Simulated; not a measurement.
# Nd2Rh4, LDA +U: a self-consistent calculation at fixed positions

Program: an electronic-structure code (development build), plane waves with its own PAW datasets. The cell is a slab in vacuum. It was generated, and needn't be a real material.

## Input

Lengths are in Å, energies in eV and positions fractional. Keys for the starting density, mixing and convergence are left out.

```yaml
crystal:
  lattice:
    - [5.429071, 0.0, 0.0]
    - [-2.881382, 4.498858, 0.0]
    - [0.0, 0.0, 19.81414385]
  atoms:
    - { symbol: Nd, position: [0.923355, 0.04217, 0.42898649] }
    - { symbol: Nd, position: [0.581278, 0.368824, 0.48400956] }
    - { symbol: Rh, position: [0.553195, 0.845582, 0.57101351] }
    - { symbol: Rh, position: [0.052398, 0.846835, 0.57039331] }
    - { symbol: Rh, position: [0.250671, 0.701701, 0.45456593] }
    - { symbol: Rh, position: [0.045776, 0.335935, 0.56801413] }
  symmetry: { detect: false, time_reversal: true }
kpoints:
  mp_grid: { grid: [4, 4, 1], shift: [0.5, 0.0, 0.0] }
magnetization:
  spin_polarized: true
scf:
  occupations: { method: fermi_dirac }
  lower_state_search: "off"
hamiltonian:
  pseudopotentials: { kind: paw }
  xc: lda
  hubbard:
    projectors: all-electron-ortho-atomic
    sites: [{ species: Nd, l: f, u_eff: 6.5 }]
efield:
  axis: 3
  dipole_correction: true
basis:
  ecutwfc: 420
```

## Result

- Free energy: -39396.3438 eV per cell, -6566.0573 eV per atom (its zero depends on the PAW datasets)
- Energy extrapolated to zero smearing: -39396.1891 eV per cell
- Valence electrons: 96
- k-points at the start of the run: 8
- Spin: collinear
- Total spin moment of the cell: about 5.9 μB

Electrons near each atom are the smooth valence density's integral over a sphere (radii in Å: Nd 1.40, Rh 1.40). The spheres may overlap, only waves up to 11 Å⁻¹ are summed, and the values aren't ionic charges. The spin moments are the program's own, from other spheres that don't overlap.

| Atom | Electrons | Spin moment, μB |
|---|---|---|
| Nd 1 | 11.51 | 3.08 |
| Nd 2 | 11.54 | 3.05 |
| Rh 3 | 16.13 | -0.14 |
| Rh 4 | 16.10 | -0.16 |
| Rh 5 | 16.15 | -0.11 |
| Rh 6 | 16.17 | -0.15 |

Long-wave Fourier components of the smooth valence density, as the integral over the cell of the density times exp(-iG·r), in electrons:

| h k l | d, Å | Re | Im |
|---|---|---|---|
| 0 0 1 | 19.814 | -87.7 | 9.45 |
| 0 0 2 | 9.907 | 65.5 | -16.1 |
| 0 0 3 | 6.605 | -35.6 | 18.1 |
| 0 0 4 | 4.954 | 5.65 | -14.9 |
| 1 -1 0 | 4.724 | -7.25 | 14.8 |
| 1 -1 1 | 4.595 | 4.52 | -13.5 |
| 1 -1 -1 | 4.595 | 9.56 | -11.9 |
| 1 0 0 | 4.572 | 13.2 | -8.57 |
| 0 1 0 | 4.499 | 6.99 | 14.4 |
| 1 0 1 | 4.455 | -11.2 | 10.7 |
| 1 0 -1 | 4.455 | -11.1 | 5.42 |
| 0 1 1 | 4.387 | -8.14 | -11.3 |
| 0 1 -1 | 4.387 | -2.70 | -14.6 |
| 1 -1 2 | 4.264 | -1.87 | 8.06 |

This state isn't known to be the ground state. An open f shell has many self-consistent states, and a run often ends in a higher one.
